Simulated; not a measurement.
# Zr2Ti2As2, PBE0: a self-consistent calculation at fixed positions

Program: an electronic-structure code (development build), plane waves with its own PAW datasets. The cell is strained, with displaced atoms. It was generated, and needn't be a real material.

## Input

Lengths are in Å, energies in eV and positions fractional. Keys for the starting density, mixing and convergence are left out.

```yaml
crystal:
  lattice:
    - [0.008133, 3.827528, 0.063996]
    - [3.86679, 0.008133, -0.01219]
    - [1.961248, 1.792954, -7.217819]
  atoms:
    - { symbol: Zr, position: [0.312592, 0.339212, 0.35418] }
    - { symbol: Zr, position: [0.683844, 0.62341, 0.653717] }
    - { symbol: Ti, position: [0.526991, 0.969466, 0.996284], spin: 1.0 }
    - { symbol: Ti, position: [0.027881, 0.510004, 0.97903], spin: 1.0 }
    - { symbol: As, position: [0.155625, 0.10839, 0.735227] }
    - { symbol: As, position: [0.851991, 0.858406, 0.269641] }
kpoints:
  mp_grid: { grid: [5, 5, 3], shift: [0, 0, 0] }
magnetization:
  spin_polarized: true
scf:
  occupations: { method: fermi_dirac, width: 0.0628 }
hamiltonian:
  pseudopotentials: { kind: paw }
  xc: pbe0
basis:
  ecutwfc: 420
```

## Result

- Free energy: -23090.6162 eV per cell, -3848.4360 eV per atom (its zero depends on the PAW datasets)
- Energy extrapolated to zero smearing: -23090.6152 eV per cell
- Valence electrons: 78
- k-points at the start of the run: 38
- Spin: collinear
- Total spin moment of the cell: about 0.0 μB

Electrons near each atom are the smooth valence density's integral over a sphere (radii in Å: Zr 1.40, Ti 1.40, As 1.40). The spheres may overlap, only waves up to 11 Å⁻¹ are summed, and the values aren't ionic charges. The spin moments are the program's own, from other spheres that don't overlap.

| Atom | Electrons | Spin moment, μB |
|---|---|---|
| Zr 1 | 10.00 | 0.00 |
| Zr 2 | 10.07 | 0.00 |
| Ti 3 | 11.08 | 0.48 |
| Ti 4 | 11.08 | -0.45 |
| As 5 | 14.55 | 0.00 |
| As 6 | 14.42 | 0.00 |

Long-wave Fourier components of the smooth valence density, as its integral over the cell times exp(-iG·r), in electrons:

| h k l | d, Å | Re | Im |
|---|---|---|---|
| 0 0 1 | 7.240 | 6.40 | 2.05 |
| 0 1 1 | 3.742 | 10.2 | 2.15 |
| 1 0 0 | 3.730 | 7.26 | -0.40 |
| 0 1 0 | 3.730 | 6.56 | 2.77 |
| 1 0 1 | 3.668 | 9.46 | 0.30 |
| 0 0 2 | 3.620 | -9.79 | 3.50 |
| 1 0 -1 | 3.049 | -6.43 | -0.23 |
| 0 1 2 | 3.027 | -6.12 | -0.25 |
| 0 1 -1 | 3.008 | -4.06 | 2.47 |
| 1 0 2 | 2.950 | -3.37 | 1.91 |
| 1 1 1 | 2.726 | 15.8 | 2.74 |
| 1 -1 0 | 2.714 | 15.5 | -0.34 |
| 1 1 0 | 2.567 | -19.8 | 0.56 |
| 1 -1 -1 | 2.565 | -24.3 | 5.05 |

This state isn't known to be the ground state.
